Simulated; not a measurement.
# CuHg2Nb, r2SCAN: a self-consistent calculation at fixed positions

Program: an electronic-structure code (development build), plane waves with its own PAW datasets. The cell is a known structure type with other elements put in, then strained and with its atoms displaced. It was generated, and needn't be a real material.

## Input

Lengths are in Å, energies in eV and positions fractional. Keys for the starting density, mixing and convergence are left out.

```yaml
crystal:
  lattice:
    - [0.003261, 3.170504, 3.170513]
    - [3.165843, 0.000399, 3.173375]
    - [3.167437, 3.174959, -0.001194]
  atoms:
    - { symbol: Cu, position: [0.500844, 0.503348, 0.484748] }
    - { symbol: Hg, position: [0.716713, 0.745517, 0.778637] }
    - { symbol: Hg, position: [0.009574, 0.018168, 0.010854] }
    - { symbol: Nb, position: [0.284773, 0.23523, 0.232508] }
kpoints:
  mp_grid: { grid: [5, 5, 5], shift: [0.0, 0.5, 0.0] }
magnetization:
  spin_polarized: false
scf:
  occupations: { method: fermi_dirac, width: 0.0515 }
  lower_state_search: "off"
hamiltonian:
  pseudopotentials: { kind: paw }
  xc: r2scan
basis:
  ecutwfc: 500
```

## Result

- Free energy: -38847.8700 eV per cell, -9711.9675 eV per atom (its zero depends on the PAW datasets)
- Energy extrapolated to zero smearing: -38847.8591 eV per cell
- Valence electrons: 72
- k-points at the start of the run: 63
- Spin: not polarised

Electrons near each atom are the smooth valence density's integral over a sphere (radii in Å: Cu 1.40, Hg 1.40, Nb 1.40). The spheres may overlap, only waves up to 11 Å⁻¹ are summed, and the values aren't ionic charges.

| Atom | Electrons |
|---|---|
| Cu 1 | 18.78 |
| Hg 2 | 18.93 |
| Hg 3 | 19.11 |
| Nb 4 | 11.40 |

Long-wave Fourier components of the smooth valence density, as its integral over the cell times exp(-iG·r), in electrons:

| h k l | d, Å | Re | Im |
|---|---|---|---|
| 0 0 1 | 3.663 | 2.15 | 3.53 |
| 1 1 1 | 3.661 | -0.83 | -10.7 |
| 0 1 0 | 3.661 | -1.11 | 4.92 |
| 1 0 0 | 3.656 | -6.22 | 5.30 |
| 1 1 0 | 3.172 | 8.01 | -4.82 |
| 1 0 1 | 3.172 | 7.67 | 0.09 |
| 0 1 1 | 3.165 | 7.84 | -0.76 |
| 0 1 -1 | 2.245 | 34.9 | -0.05 |
| 1 1 2 | 2.242 | 34.5 | -1.45 |
| 2 1 1 | 2.242 | 34.2 | -0.56 |
| 1 2 1 | 2.241 | 34.5 | -1.47 |
| 1 0 -1 | 2.240 | 34.1 | 0.84 |
| 1 -1 0 | 2.239 | 34.7 | 0.96 |
| 1 0 2 | 1.914 | -4.83 | -7.16 |

This state isn't known to be the ground state.
